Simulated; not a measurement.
# PrP, r2SCAN: a self-consistent calculation at fixed positions

Program: an electronic-structure code (development build), plane waves with its own PAW datasets. The cell is a known structure type with other elements put in, at an estimated volume. It was generated, and needn't be a real material.

## Input

Lengths are in Å, energies in eV and positions fractional. Keys for the starting density, mixing and convergence are left out.

```yaml
crystal:
  lattice:
    - [0.0, 2.89907, 2.89907]
    - [2.89907, 0.0, 2.89907]
    - [2.89907, 2.89907, 0.0]
  atoms:
    - { symbol: Pr, position: [0.0, 0.0, 0.0] }
    - { symbol: P, position: [0.5, 0.5, 0.5] }
kpoints:
  mp_grid: { grid: [5, 5, 5], shift: [0.0, 0.0, 0.0] }
magnetization:
  spin_polarized: false
scf:
  occupations: { method: fermi_dirac }
  lower_state_search: standard
hamiltonian:
  pseudopotentials: { kind: paw }
  xc: r2scan
basis:
  ecutwfc: 500
```

## Result

- Free energy: -7710.0764 eV per cell, -3855.0382 eV per atom (its zero depends on the PAW datasets)
- Energy extrapolated to zero smearing: -7709.9285 eV per cell
- Valence electrons: 18
- k-points at the start of the run: 10
- Spin: not polarised

Electrons near each atom are the smooth valence density's integral over a sphere (radii in Å: Pr 1.40, P 1.39). The spheres may overlap, only waves up to 11 Å⁻¹ are summed, and the values aren't ionic charges.

| Atom | Electrons |
|---|---|
| Pr 1 | 10.38 |
| P 2 | 4.64 |

Long-wave Fourier components of the smooth valence density, as its integral over the cell times exp(-iG·r), in electrons:

| h k l | d, Å | Re | Im |
|---|---|---|---|
| 0 0 1 | 3.348 | 4.10 | 0.00 |
| 0 1 0 | 3.348 | 4.10 | 0.00 |
| 1 0 0 | 3.348 | 4.10 | 0.00 |
| 1 1 1 | 3.348 | 4.10 | 0.00 |
| 0 1 1 | 2.899 | 6.96 | 0.00 |
| 1 0 1 | 2.899 | 6.96 | 0.00 |
| 1 1 0 | 2.899 | 6.96 | 0.00 |
| 0 1 -1 | 2.050 | 2.92 | 0.00 |
| 1 0 -1 | 2.050 | 2.92 | 0.00 |
| 1 1 2 | 2.050 | 2.92 | 0.00 |
| 1 2 1 | 2.050 | 2.92 | 0.00 |
| 1 -1 0 | 2.050 | 2.92 | 0.00 |
| 2 1 1 | 2.050 | 2.92 | 0.00 |
| 0 1 2 | 1.748 | 1.51 | 0.00 |

This state isn't known to be the ground state.
